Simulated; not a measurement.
# S8Y4K2Ag2, r2SCAN: a self-consistent calculation at fixed positions

Program: an electronic-structure code (development build), plane waves with its own PAW datasets. The cell is a known structure type with other elements put in, at an estimated volume. It was generated, and needn't be a real material.

## Input

Lengths are in Å, energies in eV and positions fractional. Keys for the starting density, mixing and convergence are left out.

```yaml
crystal:
  lattice:
    - [4.043731, 0.0, 0.0]
    - [2.021866, -6.835161, 0.0]
    - [0.0, 0.0, -14.001196]
  atoms:
    - { symbol: S, position: [0.26425, 0.4715, 0.38935] }
    - { symbol: S, position: [0.73575, 0.5285, 0.88935] }
    - { symbol: S, position: [0.73575, 0.5285, 0.61065] }
    - { symbol: S, position: [0.26425, 0.4715, 0.11065] }
    - { symbol: "Y", position: [0.36578, 0.26844, 0.93685] }
    - { symbol: "Y", position: [0.63422, 0.73156, 0.43685] }
    - { symbol: "Y", position: [0.63422, 0.73156, 0.06315] }
    - { symbol: "Y", position: [0.36578, 0.26844, 0.56315] }
    - { symbol: S, position: [0.0, 0.0, 0.0] }
    - { symbol: S, position: [0.0, 0.0, 0.5] }
    - { symbol: K, position: [0.11015, 0.7797, 0.75] }
    - { symbol: K, position: [0.88985, 0.2203, 0.25] }
    - { symbol: S, position: [0.43252, 0.13496, 0.75] }
    - { symbol: S, position: [0.56748, 0.86504, 0.25] }
    - { symbol: Ag, position: [0.83744, 0.32512, 0.75] }
    - { symbol: Ag, position: [0.16256, 0.67488, 0.25] }
kpoints:
  mp_grid: { grid: [5, 3, 2], shift: [0.0, 0.5, 0.5] }
magnetization:
  spin_polarized: false
scf:
  occupations: { method: fermi_dirac, width: 0.0935 }
  lower_state_search: "off"
hamiltonian:
  pseudopotentials: { kind: paw }
  xc: r2scan
basis:
  ecutwfc: 500
```

## Result

- Free energy: -41007.5185 eV per cell, -2562.9699 eV per atom (its zero depends on the PAW datasets)
- Energy extrapolated to zero smearing: -41007.5184 eV per cell
- Valence electrons: 148
- k-points at the start of the run: 8
- Spin: not polarised

Electrons near each atom are the smooth valence density's integral over a sphere (radii in Å: S 1.32, Y 1.40, K 1.40, Ag 1.40). The spheres may overlap, only waves up to 11 Å⁻¹ are summed, and the values aren't ionic charges.

| Atom | Electrons |
|---|---|
| S 1 | 5.48 |
| S 2 | 5.48 |
| S 3 | 5.48 |
| S 4 | 5.48 |
| Y 5 | 8.73 |
| Y 6 | 8.73 |
| Y 7 | 8.73 |
| Y 8 | 8.73 |
| S 9 | 5.36 |
| S 10 | 5.36 |
| K 11 | 7.83 |
| K 12 | 7.83 |
| S 13 | 5.52 |
| S 14 | 5.52 |
| Ag 15 | 18.40 |
| Ag 16 | 18.40 |

Long-wave Fourier components of the smooth valence density, as its integral over the cell times exp(-iG·r), in electrons:

| h k l | d, Å | Re | Im |
|---|---|---|---|
| 0 0 2 | 7.001 | -21.1 | 0.00 |
| 0 1 0 | 6.835 | -20.3 | 0.00 |
| 0 1 1 | 6.142 | 34.2 | 0.00 |
| 0 1 -1 | 6.142 | -34.2 | 0.00 |
| 0 1 2 | 4.891 | 9.21 | 0.00 |
| 0 1 -2 | 4.891 | 9.21 | 0.00 |
| 1 0 0 | 3.878 | 6.59 | 0.00 |
| 1 1 0 | 3.878 | 6.59 | 0.00 |
| 0 1 3 | 3.854 | 2.18 | 0.00 |
| 0 1 -3 | 3.854 | -2.18 | 0.00 |
| 1 0 1 | 3.737 | -15.8 | 0.00 |
| 1 0 -1 | 3.737 | 15.8 | 0.00 |
| 1 1 1 | 3.737 | 15.8 | 0.00 |
| 1 1 -1 | 3.737 | -15.8 | 0.00 |

This state isn't known to be the ground state.
